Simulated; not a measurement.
# Cu2F2, a composed functional: a self-consistent calculation at fixed positions

Program: an electronic-structure code (development build), plane waves with its own PAW datasets. The cell is strained, with displaced atoms. It was generated, and needn't be a real material.

## Input

Lengths are in Å, energies in eV and positions fractional. Keys for the starting density, mixing and convergence are left out.

```yaml
crystal:
  lattice:
    - [-2.122977, 4.312165, 2.106774]
    - [2.083021, -0.01944, 2.105698]
    - [2.093592, 2.156396, -0.030012]
  atoms:
    - { symbol: Cu, position: [0.997123, 0.986899, 0.991631], spin: 1.0 }
    - { symbol: Cu, position: [0.495705, 0.468252, 0.033081], spin: 1.0 }
    - { symbol: F, position: [0.133314, 0.395049, 0.251541] }
    - { symbol: F, position: [0.626235, 0.902105, 0.220933] }
kpoints:
  mp_grid: { grid: [2, 4, 4], shift: [0, 0, 0] }
magnetization:
  spin_polarized: true
scf:
  occupations: { method: fermi_dirac }
hamiltonian:
  pseudopotentials: { kind: paw }
  xc:
    exchange: pbe
    correlation: pbe
    exx: { coeff: 0.228, omega: 0.13 }
basis:
  ecutwfc: 420
```

## Result

The hybrid ran on the mesh above. Its free energy and density were then corrected to a 4×7×7 mesh, by adding the change that a PBE run showed between the two meshes.

- Free energy: -14860.3247 eV per cell, -3715.0812 eV per atom (its zero depends on the PAW datasets)
- Valence electrons: 52
- k-points at the start of the run: 20
- Spin: collinear, with every site's spin moment under 0.01 μB

Electrons near each atom are the smooth valence density's integral over a sphere (radii in Å: Cu 1.40, F 0.96). The spheres may overlap, only waves up to 11 Å⁻¹ are summed, and the values aren't ionic charges.

| Atom | Electrons |
|---|---|
| Cu 1 | 19.80 |
| Cu 2 | 20.13 |
| F 3 | 6.93 |
| F 4 | 6.95 |

Long-wave Fourier components of the smooth valence density, as its integral over the cell times exp(-iG·r), in electrons:

| h k l | d, Å | Re | Im |
|---|---|---|---|
| 1 0 0 | 4.919 | -0.20 | -0.34 |
| 1 0 1 | 2.605 | -0.67 | 4.23 |
| 0 1 0 | 2.560 | 0.36 | -1.76 |
| 0 1 1 | 2.523 | 0.42 | 2.40 |
| 0 0 1 | 2.475 | 27.2 | -11.6 |
| 2 0 0 | 2.460 | 26.0 | -8.37 |
| 1 -1 0 | 2.458 | 25.3 | 6.35 |
| 1 1 1 | 2.429 | 27.1 | 11.7 |
| 2 0 1 | 2.161 | 15.7 | -1.02 |
| 1 1 0 | 2.121 | 15.4 | 5.46 |
| 1 -1 -1 | 2.098 | 15.5 | -1.25 |
| 2 -1 0 | 1.957 | 0.49 | 0.80 |
| 1 0 -1 | 1.954 | -0.01 | -2.59 |
| 2 1 1 | 1.944 | 0.41 | 0.69 |

This state isn't known to be the ground state.
